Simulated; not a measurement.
# RbScSe2, PBE0 with spin-orbit coupling: a self-consistent calculation at fixed positions

Program: an electronic-structure code (development build), plane waves with its own PAW datasets. The cell is a known structure type with other elements put in, then strained and with its atoms displaced. It was generated, and needn't be a real material.

## Input

Lengths are in Å, energies in eV and positions fractional. Keys for the starting density, mixing and convergence are left out.

```yaml
crystal:
  lattice:
    - [1.991564, 3.448358, 0.006878]
    - [-1.977518, 3.440249, -0.00155]
    - [0.011936, -2.290134, 7.821876]
  atoms:
    - { symbol: Rb, position: [0.970151, 0.002271, 0.032842] }
    - { symbol: Sc, position: [0.49961, 0.518752, 0.449343] }
    - { symbol: Se, position: [0.170602, 0.248099, 0.648764] }
    - { symbol: Se, position: [0.765061, 0.677141, 0.29441] }
kpoints:
  mp_grid: { grid: [3, 3, 1], shift: [0, 0, 0] }
magnetization:
  noncollinear: true
  spin_orbit: true
scf:
  occupations: { method: fermi_dirac, width: 0.0232 }
hamiltonian:
  pseudopotentials: { kind: paw_fr }
  xc: pbe0
basis:
  ecutwfc: 420
```

## Result

The hybrid ran on the mesh above. Its free energy and density were then corrected to a 5×5×3 mesh, by adding the change that a PBE run showed between the two meshes.

- Free energy: -16349.4228 eV per cell, -4087.3557 eV per atom (its zero depends on the PAW datasets)
- Valence electrons: 52
- k-points at the start of the run: 5
- Spin: spinor wavefunctions, with every site's spin moment under 0.01 μB

Electrons near each atom are the smooth valence density's integral over a sphere (radii in Å: Rb 1.40, Sc 1.40, Se 1.40). The spheres may overlap, only waves up to 11 Å⁻¹ are summed, and the values aren't ionic charges.

| Atom | Electrons |
|---|---|
| Rb 1 | 7.54 |
| Sc 2 | 9.74 |
| Se 3 | 15.06 |
| Se 4 | 15.43 |

Long-wave Fourier components of the smooth valence density, as its integral over the cell times exp(-iG·r), in electrons:

| h k l | d, Å | Re | Im |
|---|---|---|---|
| 0 0 1 | 7.824 | -14.9 | -6.94 |
| 0 0 2 | 3.912 | -3.52 | -3.19 |
| 1 0 0 | 3.411 | 4.66 | 2.36 |
| 1 1 -1 | 3.407 | 6.90 | 6.96 |
| 0 1 0 | 3.395 | -7.11 | -0.41 |
| 1 1 0 | 3.306 | -9.69 | -9.89 |
| 1 0 -1 | 3.302 | -12.3 | -0.87 |
| 0 1 -1 | 3.297 | -7.36 | -3.01 |
| 1 0 1 | 2.977 | 24.8 | 7.78 |
| 1 1 -2 | 2.968 | 22.3 | -0.73 |
| 0 1 1 | 2.959 | 29.5 | 8.89 |
| 1 1 1 | 2.779 | 6.49 | 4.89 |
| 0 1 -2 | 2.775 | 17.9 | 3.14 |
| 1 0 -2 | 2.772 | 10.3 | 3.68 |

This state isn't known to be the ground state.
